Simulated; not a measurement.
# Lu5MoSb2, a composed functional: a self-consistent calculation at fixed positions

Program: an electronic-structure code (development build), plane waves with its own PAW datasets. The cell is a crystal's, with a point defect. It was generated, and needn't be a real material.

## Input

Lengths are in Å, energies in eV and positions fractional. Keys for the starting density, mixing and convergence are left out.

```yaml
crystal:
  lattice:
    - [3.99992, 6.923812, 0.002815]
    - [-3.999362, 6.92349, 0.004937]
    - [-0.00114, 0.002404, 4.293026]
  atoms:
    - { symbol: Lu, position: [0.260344, 0.724945, 0.980653] }
    - { symbol: Lu, position: [0.014677, 0.258823, 0.979374] }
    - { symbol: Mo, position: [0.02623, 0.955025, 0.484054] }
    - { symbol: Lu, position: [0.670817, 0.322707, 0.430598] }
    - { symbol: Lu, position: [0.41574, 0.959387, 0.469333] }
    - { symbol: Lu, position: [0.032034, 0.615189, 0.487204] }
    - { symbol: Sb, position: [0.31104, 0.31581, 0.953209] }
    - { symbol: Sb, position: [0.718476, 0.634731, 0.956203] }
kpoints:
  mp_grid: { grid: [3, 3, 4], shift: [0.0, 0.0, 0.5] }
magnetization:
  spin_polarized: false
scf:
  occupations: { method: cold, width: 0.0673 }
  lower_state_search: "off"
hamiltonian:
  pseudopotentials: { kind: paw }
  xc: { exchange: pbe, correlation: pbe }
basis:
  ecutwfc: 420
```

## Result

- Free energy: -91586.9673 eV per cell, -11448.3709 eV per atom (its zero depends on the PAW datasets)
- Energy extrapolated to zero smearing: -91586.9633 eV per cell
- Valence electrons: 169
- k-points at the start of the run: 18
- Spin: not polarised

Electrons near each atom are the smooth valence density's integral over a sphere (radii in Å: Lu 1.40, Mo 1.40, Sb 1.40). The spheres may overlap, only waves up to 11 Å⁻¹ are summed, and the values aren't ionic charges.

| Atom | Electrons |
|---|---|
| Lu 1 | 22.96 |
| Lu 2 | 23.03 |
| Mo 3 | 12.62 |
| Lu 4 | 22.72 |
| Lu 5 | 22.70 |
| Lu 6 | 22.93 |
| Sb 7 | 13.32 |
| Sb 8 | 13.23 |

Long-wave Fourier components of the smooth valence density, as its integral over the cell times exp(-iG·r), in electrons:

| h k l | d, Å | Re | Im |
|---|---|---|---|
| 1 0 0 | 6.927 | 17.9 | -22.4 |
| 0 1 0 | 6.926 | -12.2 | 1.45 |
| 1 1 0 | 6.924 | 7.35 | -17.1 |
| 0 0 1 | 4.293 | -6.57 | -3.59 |
| 1 -1 0 | 4.000 | -36.7 | -16.5 |
| 2 1 0 | 3.998 | 12.0 | 13.6 |
| 1 2 0 | 3.998 | -13.5 | -22.9 |
| 0 1 1 | 3.651 | -23.7 | -9.56 |
| 1 1 1 | 3.650 | 2.59 | -28.7 |
| 1 0 1 | 3.649 | 15.7 | -15.0 |
| 1 0 -1 | 3.649 | 1.20 | -25.3 |
| 0 1 -1 | 3.647 | -15.3 | -2.99 |
| 1 1 -1 | 3.647 | -0.12 | -14.0 |
| 2 0 0 | 3.463 | 7.64 | -7.45 |

This state isn't known to be the ground state.
